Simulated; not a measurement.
# Pt4Na2, a composed functional: a self-consistent calculation at fixed positions

Program: an electronic-structure code (development build), plane waves with its own PAW datasets. The cell matches entry 2020042 of the Crystallography Open Database, at 0.997 times its volume per atom.

## Input

Lengths are in Å, energies in eV and positions fractional. Keys for the starting density, mixing and convergence are left out.

```yaml
crystal:
  lattice:
    - [0.0, 3.737492, 3.737492]
    - [3.737492, 0.0, 3.737492]
    - [3.737492, 3.737492, 0.0]
  atoms:
    - { symbol: Pt, position: [0.5, 0.5, 0.5] }
    - { symbol: Pt, position: [0.0, 0.5, 0.5] }
    - { symbol: Pt, position: [0.5, 0.5, 0.0] }
    - { symbol: Pt, position: [0.5, 0.0, 0.5] }
    - { symbol: Na, position: [0.125, 0.125, 0.125] }
    - { symbol: Na, position: [0.875, 0.875, 0.875] }
kpoints:
  mp_grid: { grid: [3, 3, 3], shift: [0, 0, 0] }
magnetization:
  spin_polarized: false
scf:
  occupations: { method: methfessel_paxton, width: 0.2273 }
hamiltonian:
  pseudopotentials: { kind: paw }
  xc:
    exchange: pbe
    correlation: pbe
    exx: [{ coeff: 0.239, omega: 0.717 }, { coeff: 0.039 }]
basis:
  ecutwfc: 420
```

## Result

The hybrid ran on the mesh above. Its free energy and density were then corrected to a 4×4×4 mesh, by adding the change that a PBE run showed between the two meshes.

- Free energy: -53073.3694 eV per cell, -8845.5616 eV per atom (its zero depends on the PAW datasets)
- Valence electrons: 90
- k-points at the start of the run: 4
- Spin: not polarised

Electrons near each atom are the smooth valence density's integral over a sphere (radii in Å: Pt 1.40, Na 1.40). The spheres may overlap, only waves up to 11 Å⁻¹ are summed, and the values aren't ionic charges.

| Atom | Electrons |
|---|---|
| Pt 1 | 17.13 |
| Pt 2 | 17.13 |
| Pt 3 | 17.13 |
| Pt 4 | 17.13 |
| Na 5 | 8.39 |
| Na 6 | 8.39 |

Long-wave Fourier components of the smooth valence density, as its integral over the cell times exp(-iG·r), in electrons:

| h k l | d, Å | Re | Im |
|---|---|---|---|
| 0 1 0 | 4.316 | -17.2 | 0.00 |
| 1 0 0 | 4.316 | -17.2 | 0.00 |
| 1 1 1 | 4.316 | 17.2 | 0.00 |
| 0 0 1 | 4.316 | -17.2 | 0.00 |
| 0 1 -1 | 2.643 | 12.4 | 0.00 |
| 1 0 -1 | 2.643 | 12.4 | 0.00 |
| 1 2 1 | 2.643 | -12.4 | 0.00 |
| 1 -1 0 | 2.643 | 12.4 | 0.00 |
| 2 1 1 | 2.643 | -12.4 | 0.00 |
| 1 1 2 | 2.643 | -12.4 | 0.00 |
| 0 1 2 | 2.254 | -23.7 | 0.00 |
| 0 2 1 | 2.254 | -23.7 | 0.00 |
| 1 0 2 | 2.254 | -23.7 | 0.00 |
| 1 2 0 | 2.254 | -23.7 | 0.00 |

This state isn't known to be the ground state.
